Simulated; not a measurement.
# O4Cu2Ag2, r2SCAN +U: a self-consistent calculation at fixed positions

Program: an electronic-structure code (development build), plane waves with its own PAW datasets. The cell matches entry 1509290 of the Crystallography Open Database, at 1.019 times its volume per atom.

## Input

Lengths are in Å, energies in eV and positions fractional. Keys for the starting density, mixing and convergence are left out.

```yaml
crystal:
  lattice:
    - [5.90270682, 0.0, 0.0]
    - [0.0, 2.82390437, 0.0]
    - [-1.90050515, 0.0, 5.81253147]
  atoms:
    - { symbol: O, position: [0.2969, 0.504, 0.3561] }
    - { symbol: O, position: [0.7031, 0.004, 0.1439] }
    - { symbol: O, position: [0.7031, 0.496, 0.6439] }
    - { symbol: O, position: [0.2969, 0.996, 0.8561] }
    - { symbol: Cu, position: [0.5, 0.0, 0.5] }
    - { symbol: Cu, position: [0.5, 0.5, 0.0] }
    - { symbol: Ag, position: [0.0, 0.0, 0.0] }
    - { symbol: Ag, position: [0.0, 0.5, 0.5] }
kpoints:
  mp_grid: { grid: [3, 6, 3], shift: [0.5, 0.5, 0.0] }
magnetization:
  spin_polarized: true
scf:
  occupations: { method: cold, width: 0.0117 }
hamiltonian:
  pseudopotentials: { kind: paw }
  xc: r2scan
  hubbard:
    projectors: all-electron-ortho-atomic
    sites: [{ species: Cu, l: d, u_eff: 1.35 }]
basis:
  ecutwfc: 500
```

## Result

- Free energy: -30737.3575 eV per cell, -3842.1697 eV per atom (its zero depends on the PAW datasets)
- Energy extrapolated to zero smearing: -30737.3575 eV per cell
- Valence electrons: 100
- k-points at the start of the run: 15
- Spin: collinear, with every site's spin moment under 0.01 μB

Electrons near each atom are the smooth valence density's integral over a sphere (radii in Å: O 0.95, Cu 1.40, Ag 1.40). The spheres may overlap, only waves up to 11 Å⁻¹ are summed, and the values aren't ionic charges.

| Atom | Electrons |
|---|---|
| O 1 | 5.61 |
| O 2 | 5.61 |
| O 3 | 5.61 |
| O 4 | 5.61 |
| Cu 5 | 19.39 |
| Cu 6 | 19.39 |
| Ag 7 | 17.98 |
| Ag 8 | 17.98 |

Long-wave Fourier components of the smooth valence density, as its integral over the cell times exp(-iG·r), in electrons:

| h k l | d, Å | Re | Im |
|---|---|---|---|
| 1 0 0 | 5.610 | -7.71 | 0.00 |
| 1 0 -2 | 2.987 | -18.6 | 0.00 |
| 0 0 2 | 2.906 | 49.0 | 0.00 |
| 2 0 0 | 2.805 | 37.9 | 0.00 |
| 0 1 1 | 2.540 | 5.09 | 0.00 |
| 0 1 -1 | 2.540 | 5.09 | 0.00 |
| 1 1 0 | 2.522 | 0.38 | 0.00 |
| 1 -1 0 | 2.522 | -0.38 | 0.00 |
| 1 1 -1 | 2.442 | 33.2 | 0.00 |
| 1 -1 -1 | 2.442 | 33.2 | 0.00 |
| 2 0 -2 | 2.431 | 58.2 | 0.00 |
| 1 0 2 | 2.305 | 9.09 | 0.00 |
| 1 1 1 | 2.204 | 51.3 | 0.00 |
| 1 -1 1 | 2.204 | 51.3 | 0.00 |

This state isn't known to be the ground state.
